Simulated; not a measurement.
# K2Cd8P6, PBEsol: a self-consistent calculation at fixed positions

Program: an electronic-structure code (development build), plane waves with its own PAW datasets. The cell is a slab in vacuum. It was generated, and needn't be a real material.

## Input

Lengths are in Å, energies in eV and positions fractional. Keys for the starting density, mixing and convergence are left out.

```yaml
crystal:
  lattice:
    - [12.161859, 0.0, 0.0]
    - [-2.065116, 11.313197, 0.0]
    - [0.0, 0.0, 19.75974808]
  atoms:
    - { symbol: K, position: [0.48506, 0.355004, 0.45322298] }
    - { symbol: K, position: [0.495683, 0.01876, 0.52104673] }
    - { symbol: Cd, position: [0.286827, 0.761301, 0.49318381] }
    - { symbol: Cd, position: [0.253898, 0.391981, 0.56570481] }
    - { symbol: Cd, position: [0.725466, 0.633371, 0.47699397] }
    - { symbol: Cd, position: [0.729823, 0.278323, 0.56275119] }
    - { symbol: Cd, position: [0.916119, 0.265467, 0.43438055] }
    - { symbol: Cd, position: [0.905874, 0.886699, 0.50590854] }
    - { symbol: Cd, position: [0.089837, 0.522124, 0.45958046] }
    - { symbol: Cd, position: [0.08852, 0.125559, 0.55130681] }
    - { symbol: P, position: [0.67635, 0.211137, 0.43016743] }
    - { symbol: P, position: [0.681807, 0.830771, 0.50546025] }
    - { symbol: P, position: [0.301099, 0.591116, 0.47032308] }
    - { symbol: P, position: [0.302562, 0.195402, 0.54367093] }
    - { symbol: P, position: [0.9801, 0.688421, 0.48666734] }
    - { symbol: P, position: [0.006542, 0.3316, 0.56983257] }
kpoints:
  mp_grid: { grid: [2, 2, 1], shift: [0.5, 0.5, 0.0] }
magnetization:
  spin_polarized: false
scf:
  occupations: { method: fermi_dirac }
  lower_state_search: "off"
hamiltonian:
  pseudopotentials: { kind: paw }
  xc: pbesol
efield:
  axis: 3
  dipole_correction: true
basis:
  ecutwfc: 420
```

## Result

- Free energy: -72930.4868 eV per cell, -4558.1554 eV per atom (its zero depends on the PAW datasets)
- Energy extrapolated to zero smearing: -72930.2473 eV per cell
- Valence electrons: 208
- k-points at the start of the run: 2
- Spin: not polarised

Electrons near each atom are the smooth valence density's integral over a sphere (radii in Å: K 1.40, Cd 1.40, P 1.39). The spheres may overlap, only waves up to 11 Å⁻¹ are summed, and the values aren't ionic charges.

| Atom | Electrons |
|---|---|
| K 1 | 7.82 |
| K 2 | 7.80 |
| Cd 3 | 18.95 |
| Cd 4 | 18.65 |
| Cd 5 | 18.62 |
| Cd 6 | 18.54 |
| Cd 7 | 18.52 |
| Cd 8 | 18.61 |
| Cd 9 | 18.67 |
| Cd 10 | 18.62 |
| P 11 | 4.02 |
| P 12 | 4.10 |
| P 13 | 4.75 |
| P 14 | 4.24 |
| P 15 | 4.09 |
| P 16 | 3.99 |

Long-wave Fourier components of the smooth valence density, as its integral over the cell times exp(-iG·r), in electrons:

| h k l | d, Å | Re | Im |
|---|---|---|---|
| 0 0 1 | 19.760 | -197 | 4.74 |
| 1 0 0 | 11.964 | 40.8 | -0.90 |
| 0 1 0 | 11.313 | -22.6 | -24.7 |
| 1 0 1 | 10.234 | -29.8 | -0.83 |
| 1 0 -1 | 10.234 | -46.6 | 2.82 |
| 0 0 2 | 9.880 | 166 | -7.94 |
| 0 1 1 | 9.818 | 32.1 | 26.0 |
| 0 1 -1 | 9.818 | 8.62 | 11.6 |
| 1 -1 0 | 9.074 | -4.68 | 23.5 |
| 1 -1 1 | 8.246 | 2.83 | -9.33 |
| 1 -1 -1 | 8.246 | 4.22 | -32.4 |
| 1 0 2 | 7.618 | 16.2 | 2.28 |
| 1 0 -2 | 7.618 | 45.7 | -4.64 |
| 1 1 0 | 7.569 | 5.60 | 2.30 |

This state isn't known to be the ground state.
